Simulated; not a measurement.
# Os4Ti4, PBEsol with spin-orbit coupling: a self-consistent calculation at fixed positions

Program: an electronic-structure code (development build), plane waves with its own PAW datasets. The cell is strained, with displaced atoms. It was generated, and needn't be a real material.

## Input

Lengths are in Å, energies in eV and positions fractional. Keys for the starting density, mixing and convergence are left out.

```yaml
crystal:
  lattice:
    - [3.194651, -0.018593, -2.995829]
    - [7.4e-05, 6.154363, 0.037259]
    - [3.220102, 0.018666, 3.021281]
  atoms:
    - { symbol: Os, position: [0.999477, 0.997959, 0.999365] }
    - { symbol: Os, position: [0.988676, 0.489132, 0.996194] }
    - { symbol: Os, position: [0.508587, 0.004971, 0.505155] }
    - { symbol: Os, position: [0.490454, 0.496364, 0.498855] }
    - { symbol: Ti, position: [0.011084, 0.247473, 0.503124] }
    - { symbol: Ti, position: [0.010926, 0.748932, 0.501217] }
    - { symbol: Ti, position: [0.512578, 0.250555, 0.988671] }
    - { symbol: Ti, position: [0.494447, 0.749388, 0.003721] }
kpoints:
  mp_grid: { grid: [4, 3, 4], shift: [0.0, 0.0, 0.0] }
magnetization:
  noncollinear: true
  spin_orbit: true
scf:
  occupations: { method: fermi_dirac }
hamiltonian:
  pseudopotentials: { kind: paw_fr }
  xc: pbesol
basis:
  ecutwfc: 420
```

## Result

- Free energy: -55020.0431 eV per cell, -6877.5054 eV per atom (its zero depends on the PAW datasets)
- Energy extrapolated to zero smearing: -55020.0025 eV per cell
- Valence electrons: 112
- k-points at the start of the run: 26
- Spin: spinor wavefunctions, with every site's spin moment under 0.01 μB

Electrons near each atom are the smooth valence density's integral over a sphere (radii in Å: Os 1.40, Ti 1.40). The spheres may overlap, only waves up to 11 Å⁻¹ are summed, and the values aren't ionic charges.

| Atom | Electrons |
|---|---|
| Os 1 | 14.95 |
| Os 2 | 14.95 |
| Os 3 | 14.95 |
| Os 4 | 14.95 |
| Ti 5 | 11.37 |
| Ti 6 | 11.27 |
| Ti 7 | 11.37 |
| Ti 8 | 11.26 |

Long-wave Fourier components of the smooth valence density, as its integral over the cell times exp(-iG·r), in electrons:

| h k l | d, Å | Re | Im |
|---|---|---|---|
| 0 1 0 | 6.154 | 0.05 | -1.53 |
| 0 0 1 | 4.406 | -0.02 | 1.36 |
| 1 0 0 | 4.370 | 0.00 | -0.04 |
| 0 1 1 | 3.598 | 0.82 | 0.21 |
| 1 -1 0 | 3.578 | -0.81 | 0.52 |
| 0 1 -1 | 3.568 | -1.02 | -0.21 |
| 1 1 0 | 3.548 | 1.18 | 0.45 |
| 1 0 1 | 3.207 | 8.02 | 2.09 |
| 0 2 0 | 3.077 | 7.33 | 1.02 |
| 1 0 -1 | 3.008 | 7.18 | 2.23 |
| 1 -1 1 | 2.844 | -0.24 | -1.16 |
| 1 1 1 | 2.844 | 0.30 | -3.01 |
| 1 -1 -1 | 2.716 | -1.33 | -0.07 |
| 1 1 -1 | 2.690 | 1.37 | -1.91 |

This state isn't known to be the ground state.
